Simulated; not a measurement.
# Mg4Lu2Si2, r2SCAN: a self-consistent calculation at fixed positions

Program: an electronic-structure code (development build), plane waves with its own PAW datasets. The cell is a known structure type with other elements put in, at an estimated volume. It was generated, and needn't be a real material.

## Input

Lengths are in Å, energies in eV and positions fractional. Keys for the starting density, mixing and convergence are left out.

```yaml
crystal:
  lattice:
    - [2.218073, 3.841812, 0.0]
    - [-2.218073, 3.841812, 0.0]
    - [0.0, 0.0, 8.907746]
  atoms:
    - { symbol: Mg, position: [0.33333, 0.33334, 0.5782] }
    - { symbol: Mg, position: [0.66666, 0.66667, 0.0782] }
    - { symbol: Mg, position: [0.33333, 0.33334, 0.9218] }
    - { symbol: Mg, position: [0.66667, 0.66667, 0.4218] }
    - { symbol: Lu, position: [0.33333, 0.33334, 0.25] }
    - { symbol: Lu, position: [0.66666, 0.66667, 0.75] }
    - { symbol: Si, position: [0.0, 0.0, 0.25] }
    - { symbol: Si, position: [0.0, 0.0, 0.75] }
kpoints:
  mp_grid: { grid: [5, 5, 2], shift: [0.0, 0.0, 0.0] }
magnetization:
  spin_polarized: false
scf:
  occupations: { method: fermi_dirac }
  lower_state_search: "off"
hamiltonian:
  pseudopotentials: { kind: paw }
  xc: r2scan
basis:
  ecutwfc: 500
```

## Result

- Free energy: -38468.8630 eV per cell, -4808.6079 eV per atom (its zero depends on the PAW datasets)
- Energy extrapolated to zero smearing: -38468.7871 eV per cell
- Valence electrons: 98
- k-points at the start of the run: 10
- Spin: not polarised

Electrons near each atom are the smooth valence density's integral over a sphere (radii in Å: Mg 1.40, Lu 1.40, Si 1.40). The spheres may overlap, only waves up to 11 Å⁻¹ are summed, and the values aren't ionic charges.

| Atom | Electrons |
|---|---|
| Mg 1 | 9.09 |
| Mg 2 | 9.09 |
| Mg 3 | 9.09 |
| Mg 4 | 9.09 |
| Lu 5 | 23.30 |
| Lu 6 | 23.30 |
| Si 7 | 3.51 |
| Si 8 | 3.51 |

Long-wave Fourier components of the smooth valence density, as its integral over the cell times exp(-iG·r), in electrons:

| h k l | d, Å | Re | Im |
|---|---|---|---|
| 0 0 2 | 4.454 | -27.4 | 0.00 |
| 0 1 0 | 3.842 | -31.3 | 0.00 |
| 1 0 0 | 3.842 | -31.3 | 0.00 |
| 1 1 0 | 3.842 | -31.3 | 0.00 |
| 0 1 1 | 3.528 | -20.1 | 0.00 |
| 0 1 -1 | 3.528 | 20.1 | 0.00 |
| 1 0 1 | 3.528 | -20.1 | 0.00 |
| 1 0 -1 | 3.528 | 20.1 | 0.00 |
| 1 1 1 | 3.528 | 20.1 | 0.00 |
| 1 1 -1 | 3.528 | -20.1 | 0.00 |
| 0 1 2 | 2.909 | 7.15 | 0.00 |
| 0 1 -2 | 2.909 | 7.15 | 0.00 |
| 1 0 2 | 2.909 | 7.15 | 0.00 |
| 1 0 -2 | 2.909 | 7.15 | 0.00 |

This state isn't known to be the ground state.
